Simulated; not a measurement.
# In10Bi4, r2SCAN: a self-consistent calculation at fixed positions

Program: an electronic-structure code (development build), plane waves with its own PAW datasets. The cell is a known structure type with other elements put in, at an estimated volume. It was generated, and needn't be a real material.

## Input

Lengths are in Å, energies in eV and positions fractional. Keys for the starting density, mixing and convergence are left out.

```yaml
crystal:
  lattice:
    - [10.867394, 0.0, 0.0]
    - [0.0, 10.867394, 0.0]
    - [0.0, 0.0, 3.256579]
  atoms:
    - { symbol: In, position: [0.0, 0.5, 0.0] }
    - { symbol: In, position: [0.5, 0.0, 0.0] }
    - { symbol: Bi, position: [0.17917, 0.67917, 0.5] }
    - { symbol: Bi, position: [0.32083, 0.17917, 0.5] }
    - { symbol: Bi, position: [0.82083, 0.32083, 0.5] }
    - { symbol: Bi, position: [0.67917, 0.82083, 0.5] }
    - { symbol: In, position: [0.06336, 0.20674, 0.0] }
    - { symbol: In, position: [0.79326, 0.06336, 0.0] }
    - { symbol: In, position: [0.93664, 0.79326, 0.0] }
    - { symbol: In, position: [0.20674, 0.93664, 0.0] }
    - { symbol: In, position: [0.56336, 0.29326, 0.0] }
    - { symbol: In, position: [0.29326, 0.43664, 0.0] }
    - { symbol: In, position: [0.43664, 0.70674, 0.0] }
    - { symbol: In, position: [0.70674, 0.56336, 0.0] }
kpoints:
  mp_grid: { grid: [2, 2, 6], shift: [0.0, 0.0, 0.5] }
magnetization:
  spin_polarized: false
scf:
  occupations: { method: fermi_dirac }
  lower_state_search: "off"
hamiltonian:
  pseudopotentials: { kind: paw }
  xc: r2scan
basis:
  ecutwfc: 500
```

## Result

- Free energy: -105760.7086 eV per cell, -7554.3363 eV per atom (its zero depends on the PAW datasets)
- Energy extrapolated to zero smearing: -105760.5803 eV per cell
- Valence electrons: 190
- k-points at the start of the run: 9
- Spin: not polarised

Electrons near each atom are the smooth valence density's integral over a sphere (radii in Å: In 1.40, Bi 1.40). The spheres may overlap, only waves up to 11 Å⁻¹ are summed, and the values aren't ionic charges.

| Atom | Electrons |
|---|---|
| In 1 | 11.43 |
| In 2 | 11.43 |
| Bi 3 | 12.88 |
| Bi 4 | 12.88 |
| Bi 5 | 12.88 |
| Bi 6 | 12.88 |
| In 7 | 11.38 |
| In 8 | 11.38 |
| In 9 | 11.38 |
| In 10 | 11.38 |
| In 11 | 11.38 |
| In 12 | 11.38 |
| In 13 | 11.38 |
| In 14 | 11.38 |

Long-wave Fourier components of the smooth valence density, as its integral over the cell times exp(-iG·r), in electrons:

| h k l | d, Å | Re | Im |
|---|---|---|---|
| 1 1 0 | 7.684 | -10.1 | 0.00 |
| 1 -1 0 | 7.684 | -10.1 | 0.00 |
| 0 2 0 | 5.434 | -15.5 | 0.00 |
| 2 0 0 | 5.434 | -15.5 | 0.00 |
| 1 2 0 | 4.860 | -12.0 | 0.00 |
| 1 -2 0 | 4.860 | 12.0 | 0.00 |
| 2 1 0 | 4.860 | 12.0 | 0.00 |
| 2 -1 0 | 4.860 | -12.0 | 0.00 |
| 2 2 0 | 3.842 | -9.59 | 0.00 |
| 2 -2 0 | 3.842 | -9.59 | 0.00 |
| 1 3 0 | 3.437 | -20.9 | 0.00 |
| 1 -3 0 | 3.437 | -20.9 | 0.00 |
| 3 1 0 | 3.437 | -20.9 | 0.00 |
| 3 -1 0 | 3.437 | -20.9 | 0.00 |

This state isn't known to be the ground state.
